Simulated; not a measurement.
# Fe5Y, HSE06: a self-consistent calculation at fixed positions

Program: an electronic-structure code (development build), plane waves with its own PAW datasets. The cell is strained, with displaced atoms. It was generated, and needn't be a real material.

## Input

Lengths are in Å, energies in eV and positions fractional. Keys for the starting density, mixing and convergence are left out.

```yaml
crystal:
  lattice:
    - [2.501122, 4.351801, 0.080533]
    - [-2.413331, 4.301115, -0.004464]
    - [0.07086, 0.036614, 4.249584]
  atoms:
    - { symbol: Fe, position: [0.504982, 0.498216, 0.507078], spin: 4.0 }
    - { symbol: Fe, position: [0.497981, 0.004113, 0.506444], spin: 4.0 }
    - { symbol: Fe, position: [0.985098, 0.508005, 0.486923], spin: 4.0 }
    - { symbol: "Y", position: [0.00167, 0.993537, 0.997224], spin: 0.0 }
    - { symbol: Fe, position: [0.337209, 0.334595, 0.000346], spin: 4.0 }
    - { symbol: Fe, position: [0.655544, 0.673301, 0.003564], spin: 4.0 }
kpoints:
  mp_grid: { grid: [4, 4, 4], shift: [0, 0, 0] }
magnetization:
  spin_polarized: true
scf:
  occupations: { method: fermi_dirac }
hamiltonian:
  pseudopotentials: { kind: paw }
  xc: hse06
basis:
  ecutwfc: 420
```

## Result

- Free energy: -26245.8372 eV per cell, -4374.3062 eV per atom (its zero depends on the PAW datasets)
- Energy extrapolated to zero smearing: -26245.7958 eV per cell
- Valence electrons: 91
- k-points at the start of the run: 36
- Spin: collinear
- Total spin moment of the cell: about 13.3 μB

Electrons near each atom are the smooth valence density's integral over a sphere (radii in Å: Fe 1.40, Y 1.40). The spheres may overlap, only waves up to 11 Å⁻¹ are summed, and the values aren't ionic charges. The spin moments are the program's own, from other spheres that don't overlap.

| Atom | Electrons | Spin moment, μB |
|---|---|---|
| Fe 1 | 15.80 | 3.06 |
| Fe 2 | 15.83 | 3.04 |
| Fe 3 | 15.75 | 3.13 |
| Y 4 | 8.96 | -0.40 |
| Fe 5 | 15.71 | 3.10 |
| Fe 6 | 15.74 | 3.09 |

Long-wave Fourier components of the smooth valence density, as its integral over the cell times exp(-iG·r), in electrons:

| h k l | d, Å | Re | Im |
|---|---|---|---|
| 1 1 0 | 4.325 | -18.8 | -0.42 |
| 1 0 0 | 4.308 | -20.7 | 1.10 |
| 0 0 1 | 4.247 | -5.98 | -0.16 |
| 0 1 0 | 4.235 | -19.0 | 0.79 |
| 1 0 1 | 3.084 | 4.88 | -3.35 |
| 1 1 1 | 3.056 | 5.73 | 1.99 |
| 0 1 -1 | 3.031 | 5.36 | -0.79 |
| 1 1 -1 | 3.005 | 6.12 | -0.46 |
| 1 0 -1 | 2.969 | 4.13 | 0.04 |
| 0 1 1 | 2.968 | 5.78 | 1.43 |
| 2 1 0 | 2.509 | 14.4 | -0.37 |
| 1 2 0 | 2.465 | 14.0 | 0.16 |
| 1 -1 0 | 2.456 | 14.2 | -1.49 |
| 2 1 1 | 2.191 | 30.2 | 1.76 |

This state isn't known to be the ground state.
